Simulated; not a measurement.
# CaMoO3, r2SCAN with spin-orbit coupling: a self-consistent calculation at fixed positions

Program: an electronic-structure code (development build), plane waves with its own PAW datasets. The cell is a crystal's, with a point defect. It was generated, and needn't be a real material.

## Input

Lengths are in Å, energies in eV and positions fractional. Keys for the starting density, mixing and convergence are left out.

```yaml
crystal:
  lattice:
    - [3.856547, 0.066152, 0.030364]
    - [0.066152, 3.681616, -0.03112]
    - [0.030364, -0.03112, 3.85071]
  atoms:
    - { symbol: Ca, position: [0.003892, 0.018728, 0.00424] }
    - { symbol: Mo, position: [0.49602, 0.493751, 0.515031], spin: 2, spin_axis: [0.99982, 0.01715, 0.00787] }
    - { symbol: O, position: [0.491403, 0.493814, 0.981901] }
    - { symbol: O, position: [0.026221, 0.503584, 0.506405] }
    - { symbol: O, position: [0.509719, 0.996185, 0.490912] }
kpoints:
  mp_grid: { grid: [5, 5, 5], shift: [0.5, 0.0, 0.0] }
magnetization:
  noncollinear: true
  spin_orbit: true
scf:
  occupations: { method: gaussian, width: 0.0919 }
hamiltonian:
  pseudopotentials: { kind: paw_fr }
  xc: r2scan
basis:
  ecutwfc: 500
```

## Result

- Free energy: -8492.3004 eV per cell, -1698.4601 eV per atom (its zero depends on the PAW datasets)
- Energy extrapolated to zero smearing: -8492.2978 eV per cell
- Valence electrons: 42
- k-points at the start of the run: 125
- Spin: spinor wavefunctions, with every site's spin moment under 0.01 μB

Electrons near each atom are the smooth valence density's integral over a sphere (radii in Å: Ca 1.40, Mo 1.40, O 0.95). The spheres may overlap, only waves up to 11 Å⁻¹ are summed, and the values aren't ionic charges.

| Atom | Electrons |
|---|---|
| Ca 1 | 8.41 |
| Mo 2 | 14.51 |
| O 3 | 5.91 |
| O 4 | 5.90 |
| O 5 | 5.97 |

Long-wave Fourier components of the smooth valence density, as the integral over the cell of the density times exp(-iG·r), in electrons:

| h k l | d, Å | Re | Im |
|---|---|---|---|
| 1 0 0 | 3.854 | -7.91 | -1.20 |
| 0 0 1 | 3.850 | -7.83 | 1.19 |
| 0 1 0 | 3.680 | -7.68 | -1.10 |
| 1 0 1 | 2.746 | 8.00 | -0.61 |
| 1 1 0 | 2.710 | 7.74 | 1.05 |
| 1 0 -1 | 2.702 | 7.67 | 1.11 |
| 0 1 -1 | 2.683 | 7.59 | 0.97 |
| 0 1 1 | 2.638 | 7.46 | -2.32 |
| 1 -1 0 | 2.616 | 7.41 | 1.37 |
| 1 1 -1 | 2.217 | 9.36 | -2.24 |
| 1 1 1 | 2.215 | 9.14 | -0.54 |
| 1 -1 1 | 2.187 | 9.18 | 0.55 |
| 1 -1 -1 | 2.141 | 8.97 | -1.10 |
| 2 0 0 | 1.927 | 16.0 | -0.95 |

This state isn't known to be the ground state.
